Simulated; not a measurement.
# Nd2Ag4In2, r2SCAN: a self-consistent calculation at fixed positions

Program: an electronic-structure code (development build), plane waves with its own PAW datasets. The cell is strained, with displaced atoms. It was generated, and needn't be a real material.

## Input

Lengths are in Å, energies in eV and positions fractional. Keys for the starting density, mixing and convergence are left out.

```yaml
crystal:
  lattice:
    - [-3.594008, 0.032671, 3.294506]
    - [3.56089, 0.058836, 3.261388]
    - [0.026165, 7.10636, 0.091508]
  atoms:
    - { symbol: Nd, position: [0.977012, 0.051961, 0.502164] }
    - { symbol: Nd, position: [0.515422, 0.569578, 0.984121] }
    - { symbol: Ag, position: [0.935258, 0.564964, 0.214959] }
    - { symbol: Ag, position: [0.489813, 0.079206, 0.720585] }
    - { symbol: Ag, position: [0.046047, 0.46408, 0.788642] }
    - { symbol: Ag, position: [0.48237, 0.976908, 0.272169] }
    - { symbol: In, position: [0.962196, 0.048125, 0.014901] }
    - { symbol: In, position: [0.491195, 0.458582, 0.51599] }
kpoints:
  mp_grid: { grid: [4, 4, 3], shift: [0.0, 0.5, 0.5] }
magnetization:
  spin_polarized: false
scf:
  occupations: { method: fermi_dirac, width: 0.0102 }
hamiltonian:
  pseudopotentials: { kind: paw }
  xc: r2scan
basis:
  ecutwfc: 500
```

## Result

- Free energy: -56323.8464 eV per cell, -7040.4808 eV per atom (its zero depends on the PAW datasets)
- Energy extrapolated to zero smearing: -56323.8356 eV per cell
- Valence electrons: 130
- k-points at the start of the run: 24
- Spin: not polarised

Electrons near each atom are the smooth valence density's integral over a sphere (radii in Å: Nd 1.40, Ag 1.40, In 1.40). The spheres may overlap, only waves up to 11 Å⁻¹ are summed, and the values aren't ionic charges.

| Atom | Electrons |
|---|---|
| Nd 1 | 11.63 |
| Nd 2 | 11.70 |
| Ag 3 | 18.25 |
| Ag 4 | 18.41 |
| Ag 5 | 18.32 |
| Ag 6 | 18.19 |
| In 7 | 11.64 |
| In 8 | 11.74 |

Long-wave Fourier components of the smooth valence density, as its integral over the cell times exp(-iG·r), in electrons:

| h k l | d, Å | Re | Im |
|---|---|---|---|
| 0 0 1 | 7.104 | 2.34 | 1.20 |
| 1 0 0 | 4.857 | -2.19 | 3.28 |
| 0 1 0 | 4.809 | -0.08 | -7.22 |
| 1 0 1 | 4.037 | 21.6 | 1.02 |
| 0 1 1 | 4.029 | 8.54 | 2.78 |
| 1 0 -1 | 3.982 | 2.88 | 4.95 |
| 0 1 -1 | 3.938 | -26.9 | 12.5 |
| 1 -1 0 | 3.577 | -17.5 | -1.39 |
| 0 0 2 | 3.552 | -19.2 | -2.64 |
| 1 1 0 | 3.277 | -22.8 | 0.11 |
| 1 -1 -1 | 3.205 | 6.63 | 4.89 |
| 1 -1 1 | 3.185 | -9.50 | 6.22 |
| 1 1 1 | 3.007 | -11.6 | -3.65 |
| 1 1 -1 | 2.946 | 6.57 | -6.74 |

This state isn't known to be the ground state.
